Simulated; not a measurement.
# Bi4Si4, PBE: a self-consistent calculation at fixed positions

Program: an electronic-structure code (development build), plane waves with its own PAW datasets. The cell is a known structure type with other elements put in, then strained and with its atoms displaced. It was generated, and needn't be a real material.

## Input

Lengths are in Å, energies in eV and positions fractional. Keys for the starting density, mixing and convergence are left out.

```yaml
crystal:
  lattice:
    - [4.464518, -0.01367, 0.083368]
    - [2.252652, -6.915655, 0.102476]
    - [-0.124371, 0.060792, -6.55257]
  atoms:
    - { symbol: Bi, position: [0.467926, 0.124764, 0.757607] }
    - { symbol: Bi, position: [0.523704, 0.905264, 0.247366] }
    - { symbol: Si, position: [0.137012, 0.836938, 0.946553] }
    - { symbol: Si, position: [0.913471, 0.186567, 0.452965] }
    - { symbol: Si, position: [0.889615, 0.203852, 0.034946] }
    - { symbol: Si, position: [0.152784, 0.783267, 0.572714] }
    - { symbol: Bi, position: [0.735661, 0.571643, 0.802459] }
    - { symbol: Bi, position: [0.286672, 0.460517, 0.257495] }
kpoints:
  mp_grid: { grid: [4, 3, 3], shift: [0.5, 0.5, 0.0] }
magnetization:
  spin_polarized: false
scf:
  occupations: { method: fermi_dirac }
  lower_state_search: "off"
hamiltonian:
  pseudopotentials: { kind: paw }
  xc: pbe
basis:
  ecutwfc: 420
```

## Result

- Free energy: -52125.2657 eV per cell, -6515.6582 eV per atom (its zero depends on the PAW datasets)
- Energy extrapolated to zero smearing: -52125.1845 eV per cell
- Valence electrons: 76
- k-points at the start of the run: 18
- Spin: not polarised

Electrons near each atom are the smooth valence density's integral over a sphere (radii in Å: Bi 1.40, Si 1.40). The spheres may overlap, only waves up to 11 Å⁻¹ are summed, and the values aren't ionic charges.

| Atom | Electrons |
|---|---|
| Bi 1 | 12.78 |
| Bi 2 | 12.75 |
| Si 3 | 3.21 |
| Si 4 | 2.95 |
| Si 5 | 3.11 |
| Si 6 | 3.05 |
| Bi 7 | 12.75 |
| Bi 8 | 12.69 |

Long-wave Fourier components of the smooth valence density, as its integral over the cell times exp(-iG·r), in electrons:

| h k l | d, Å | Re | Im |
|---|---|---|---|
| 0 1 0 | 6.908 | 0.04 | 0.43 |
| 0 0 1 | 6.548 | 4.57 | 0.13 |
| 0 1 -1 | 4.795 | -5.72 | 0.97 |
| 0 1 1 | 4.710 | 2.29 | 1.29 |
| 1 1 0 | 4.253 | -14.8 | 0.67 |
| 1 0 0 | 4.239 | -18.1 | -1.19 |
| 1 1 -1 | 3.636 | -8.97 | -1.58 |
| 1 0 -1 | 3.609 | 12.5 | 2.10 |
| 1 0 1 | 3.511 | -13.6 | 4.99 |
| 1 1 1 | 3.501 | 6.18 | -5.08 |
| 0 2 0 | 3.454 | 12.7 | -3.37 |
| 0 0 2 | 3.274 | -28.3 | 6.55 |
| 1 2 0 | 3.213 | 1.99 | -1.33 |
| 1 -1 0 | 3.196 | -4.49 | -0.82 |

This state isn't known to be the ground state.
